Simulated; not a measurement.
# Au4B4Cl2, LDA: a self-consistent calculation at fixed positions

Program: an electronic-structure code (development build), plane waves with its own PAW datasets. The cell is a known structure type with other elements put in, at an estimated volume, with no exact symmetry. It was generated, and needn't be a real material.

## Input

Lengths are in Å, energies in eV and positions fractional. Keys for the starting density, mixing and convergence are left out.

```yaml
crystal:
  lattice:
    - [0.07268631, 5.02062953, 3.08608085]
    - [0.00481001, -5.01109955, 3.07075746]
    - [5.68402615, 0.03499059, -3.00543622]
  atoms:
    - { symbol: Au, position: [0.734198, 0.491907, 0.976148] }
    - { symbol: Au, position: [0.994027, 0.775155, 0.531536] }
    - { symbol: Au, position: [0.266833, 0.513215, 0.013261] }
    - { symbol: Au, position: [0.000551, 0.316566, 0.526857] }
    - { symbol: B, position: [0.711602, 0.793777, 0.253043] }
    - { symbol: B, position: [0.065949, 0.505504, 0.265247] }
    - { symbol: B, position: [0.281412, 0.205305, 0.733566] }
    - { symbol: B, position: [0.922889, 0.544742, 0.771238] }
    - { symbol: Cl, position: [0.357682, 0.164894, 0.259959] }
    - { symbol: Cl, position: [0.631084, 0.851249, 0.727944] }
kpoints:
  mp_grid: { grid: [4, 4, 3], shift: [0.0, 0.5, 0.0] }
magnetization:
  spin_polarized: false
scf:
  occupations: { method: fermi_dirac }
  lower_state_search: "off"
hamiltonian:
  pseudopotentials: { kind: paw }
  xc: lda
basis:
  ecutwfc: 420
```

## Result

- Free energy: -54138.2110 eV per cell, -5413.8211 eV per atom (its zero depends on the PAW datasets)
- Energy extrapolated to zero smearing: -54138.1577 eV per cell
- Valence electrons: 102
- k-points at the start of the run: 24
- Spin: not polarised

Electrons near each atom are the smooth valence density's integral over a sphere (radii in Å: Au 1.40, B 1.15, Cl 1.28). The spheres may overlap, only waves up to 11 Å⁻¹ are summed, and the values aren't ionic charges.

| Atom | Electrons |
|---|---|
| Au 1 | 18.14 |
| Au 2 | 18.05 |
| Au 3 | 17.98 |
| Au 4 | 18.00 |
| B 5 | 2.43 |
| B 6 | 2.48 |
| B 7 | 2.59 |
| B 8 | 2.98 |
| Cl 9 | 6.05 |
| Cl 10 | 6.06 |

Long-wave Fourier components of the smooth valence density, as its integral over the cell times exp(-iG·r), in electrons:

| h k l | d, Å | Re | Im |
|---|---|---|---|
| 0 0 1 | 5.721 | -1.04 | 6.99 |
| 1 -1 0 | 5.016 | 0.97 | -1.36 |
| 1 0 0 | 4.827 | 23.5 | 0.34 |
| 0 1 0 | 4.790 | -31.5 | 1.96 |
| 0 1 -1 | 4.738 | -21.5 | 0.52 |
| 1 0 -1 | 4.723 | -22.9 | -5.81 |
| 1 -1 1 | 3.797 | 1.85 | -0.27 |
| 1 -1 -1 | 3.746 | 4.93 | 1.18 |
| 1 0 1 | 3.129 | -32.6 | 3.76 |
| 0 1 1 | 3.105 | -25.4 | -1.39 |
| 1 1 -1 | 3.078 | 4.01 | -0.38 |
| 0 1 -2 | 3.063 | -29.9 | 2.58 |
| 1 0 -2 | 3.045 | 27.1 | 7.83 |
| 2 -1 0 | 2.866 | 11.7 | -1.58 |

This state isn't known to be the ground state.
